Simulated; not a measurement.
# Cr2Ge2Nd2, a composed functional: a self-consistent calculation at fixed positions

Program: an electronic-structure code (development build), plane waves with its own PAW datasets. The cell is a known structure type with other elements put in, at an estimated volume. It was generated, and needn't be a real material.

## Input

Lengths are in Å, energies in eV and positions fractional. Keys for the starting density, mixing and convergence are left out.

```yaml
crystal:
  lattice:
    - [4.070073, 0.0, 0.0]
    - [0.0, 4.070073, 0.0]
    - [0.0, 0.0, 7.759876]
  atoms:
    - { symbol: Cr, position: [0.75, 0.25, 0.0] }
    - { symbol: Cr, position: [0.25, 0.75, 0.0] }
    - { symbol: Ge, position: [0.25, 0.25, 0.225] }
    - { symbol: Ge, position: [0.75, 0.75, 0.775] }
    - { symbol: Nd, position: [0.25, 0.25, 0.652] }
    - { symbol: Nd, position: [0.75, 0.75, 0.348] }
kpoints:
  mp_grid: { grid: [5, 5, 3], shift: [0.0, 0.0, 0.0] }
magnetization:
  spin_polarized: false
scf:
  occupations: { method: fermi_dirac, width: 0.03 }
  lower_state_search: standard
hamiltonian:
  pseudopotentials: { kind: paw }
  xc: { exchange: r2scan, correlation: pbe }
basis:
  ecutwfc: 500
```

## Result

- Free energy: -30052.0382 eV per cell, -5008.6730 eV per atom (its zero depends on the PAW datasets)
- Energy extrapolated to zero smearing: -30051.9759 eV per cell
- Valence electrons: 84
- k-points at the start of the run: 38 (the crystal's symmetry wasn't imposed)
- Spin: not polarised

Electrons near each atom are the smooth valence density's integral over a sphere (radii in Å: Cr 1.40, Ge 1.40, Nd 1.40). The spheres may overlap, only waves up to 11 Å⁻¹ are summed, and the values aren't ionic charges.

| Atom | Electrons |
|---|---|
| Cr 1 | 13.11 |
| Cr 2 | 13.11 |
| Ge 3 | 13.11 |
| Ge 4 | 13.11 |
| Nd 5 | 11.54 |
| Nd 6 | 11.54 |

Long-wave Fourier components of the smooth valence density, as its integral over the cell times exp(-iG·r), in electrons:

| h k l | d, Å | Re | Im |
|---|---|---|---|
| 0 0 1 | 7.760 | 16.2 | 0.00 |
| 0 0 2 | 3.880 | -5.26 | 0.00 |
| 0 1 1 | 3.604 | -8.10 | 0.00 |
| 0 1 -1 | 3.604 | 8.10 | 0.00 |
| 1 0 1 | 3.604 | -8.10 | 0.00 |
| 1 0 -1 | 3.604 | 8.10 | 0.00 |
| 1 1 0 | 2.878 | -13.1 | 0.00 |
| 1 -1 0 | 2.878 | 13.1 | 0.00 |
| 0 1 2 | 2.808 | -16.9 | 0.00 |
| 0 1 -2 | 2.808 | 16.9 | 0.00 |
| 1 0 2 | 2.808 | -16.9 | 0.00 |
| 1 0 -2 | 2.808 | 16.9 | 0.00 |
| 1 1 1 | 2.698 | 21.0 | 0.00 |
| 1 1 -1 | 2.698 | 21.0 | 0.00 |

This state isn't known to be the ground state.
